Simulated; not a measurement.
# Zn2Te2Ca, a composed functional: a self-consistent calculation at fixed positions

Program: an electronic-structure code (development build), plane waves with its own PAW datasets. The cell is a known structure type with other elements put in, at an estimated volume, with no exact symmetry. It was generated, and needn't be a real material.

## Input

Lengths are in Å, energies in eV and positions fractional. Keys for the starting density, mixing and convergence are left out.

```yaml
crystal:
  lattice:
    - [2.19920272, 3.87750234, -0.06453415]
    - [-2.41272487, 4.00077929, -0.17725363]
    - [0.19082412, -0.23632458, 7.49632116]
  atoms:
    - { symbol: Zn, position: [0.349806, 0.297185, 0.623076] }
    - { symbol: Zn, position: [0.623868, 0.66594, 0.352417] }
    - { symbol: Te, position: [0.322961, 0.348852, 0.262219] }
    - { symbol: Te, position: [0.675049, 0.67362, 0.727171] }
    - { symbol: Ca, position: [0.001322, 0.041615, 0.008581] }
kpoints:
  mp_grid: { grid: [5, 5, 3], shift: [0.5, 0.5, 0.0] }
magnetization:
  spin_polarized: false
scf:
  occupations: { method: fermi_dirac }
  lower_state_search: "off"
hamiltonian:
  pseudopotentials: { kind: paw }
  xc: { exchange: r2scan, correlation: pbesol }
basis:
  ecutwfc: 500
```

## Result

- Free energy: -22496.9906 eV per cell, -4499.3981 eV per atom (its zero depends on the PAW datasets)
- Energy extrapolated to zero smearing: -22496.9455 eV per cell
- Valence electrons: 66
- k-points at the start of the run: 38
- Spin: not polarised

Electrons near each atom are the smooth valence density's integral over a sphere (radii in Å: Zn 1.40, Te 1.40, Ca 1.40). The spheres may overlap, only waves up to 11 Å⁻¹ are summed, and the values aren't ionic charges.

| Atom | Electrons |
|---|---|
| Zn 1 | 11.15 |
| Zn 2 | 11.23 |
| Te 3 | 14.26 |
| Te 4 | 14.18 |
| Ca 5 | 8.34 |

Long-wave Fourier components of the smooth valence density, as its integral over the cell times exp(-iG·r), in electrons:

| h k l | d, Å | Re | Im |
|---|---|---|---|
| 0 0 1 | 7.479 | -9.18 | -1.73 |
| 0 1 0 | 4.064 | -13.3 | -1.80 |
| 1 1 0 | 3.929 | -13.7 | -2.66 |
| 1 0 0 | 3.885 | -15.9 | -1.15 |
| 0 0 2 | 3.740 | -17.7 | -2.55 |
| 0 1 -1 | 3.686 | 18.2 | -3.70 |
| 1 1 -1 | 3.568 | 6.84 | 2.44 |
| 0 1 1 | 3.466 | 6.13 | 1.99 |
| 1 0 1 | 3.462 | 6.34 | 1.79 |
| 1 0 -1 | 3.434 | 23.2 | -0.27 |
| 1 1 1 | 3.395 | 17.7 | -4.46 |
| 0 1 -2 | 2.858 | 26.9 | -2.22 |
| 1 1 -2 | 2.794 | 3.78 | -3.05 |
| 1 0 2 | 2.708 | 5.46 | -2.31 |

This state isn't known to be the ground state.
